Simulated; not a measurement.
# GeF6Rb2, PBE: a self-consistent calculation at fixed positions

Program: an electronic-structure code (development build), plane waves with its own PAW datasets. The cell is a known structure type with other elements put in, then strained and with its atoms displaced. It was generated, and needn't be a real material.

## Input

Lengths are in Å, energies in eV and positions fractional. Keys for the starting density, mixing and convergence are left out.

```yaml
crystal:
  lattice:
    - [0.015115, 4.297388, 4.314025]
    - [4.318989, -0.00483, 4.33397]
    - [4.305308, 4.303653, 0.00885]
  atoms:
    - { symbol: Ge, position: [0.994507, 0.005034, 0.003263] }
    - { symbol: F, position: [0.76602, 0.219046, 0.217537] }
    - { symbol: F, position: [0.219733, 0.786919, 0.218883] }
    - { symbol: F, position: [0.195385, 0.80173, 0.792631] }
    - { symbol: F, position: [0.778132, 0.234671, 0.80056] }
    - { symbol: F, position: [0.194052, 0.213948, 0.801715] }
    - { symbol: F, position: [0.801515, 0.79837, 0.217515] }
    - { symbol: Rb, position: [0.227087, 0.265457, 0.26152] }
    - { symbol: Rb, position: [0.75132, 0.715672, 0.766558] }
kpoints:
  mp_grid: { grid: [4, 4, 4], shift: [0.0, 0.0, 0.5] }
magnetization:
  spin_polarized: false
scf:
  occupations: { method: fermi_dirac }
  lower_state_search: "off"
hamiltonian:
  pseudopotentials: { kind: paw }
  xc: pbe
basis:
  ecutwfc: 420
```

## Result

- Free energy: -15687.6588 eV per cell, -1743.0732 eV per atom (its zero depends on the PAW datasets)
- Energy extrapolated to zero smearing: -15687.6588 eV per cell
- Valence electrons: 74
- k-points at the start of the run: 32
- Spin: not polarised

Electrons near each atom are the smooth valence density's integral over a sphere (radii in Å: Ge 1.40, F 0.96, Rb 1.40). The spheres may overlap, only waves up to 11 Å⁻¹ are summed, and the values aren't ionic charges.

| Atom | Electrons |
|---|---|
| Ge 1 | 15.44 |
| F 2 | 6.73 |
| F 3 | 6.71 |
| F 4 | 6.75 |
| F 5 | 6.75 |
| F 6 | 6.76 |
| F 7 | 6.78 |
| Rb 8 | 7.48 |
| Rb 9 | 7.47 |

Long-wave Fourier components of the smooth valence density, as its integral over the cell times exp(-iG·r), in electrons:

| h k l | d, Å | Re | Im |
|---|---|---|---|
| 0 1 0 | 4.990 | 18.4 | -0.99 |
| 1 1 1 | 4.983 | 23.7 | -0.94 |
| 0 0 1 | 4.969 | 21.4 | -0.79 |
| 1 0 0 | 4.960 | 22.0 | 0.89 |
| 1 1 0 | 4.319 | 14.2 | -1.27 |
| 0 1 1 | 4.304 | 13.3 | -2.03 |
| 1 0 1 | 4.303 | 13.0 | 1.56 |
| 1 2 1 | 3.059 | 10.0 | -0.21 |
| 0 1 -1 | 3.052 | 9.20 | 0.62 |
| 2 1 1 | 3.045 | 10.4 | 4.44 |
| 1 1 2 | 3.044 | 9.85 | -0.57 |
| 1 -1 0 | 3.043 | 8.71 | -1.32 |
| 1 0 -1 | 3.039 | 9.98 | 0.40 |
| 1 2 0 | 2.610 | 6.98 | 0.30 |

This state isn't known to be the ground state.
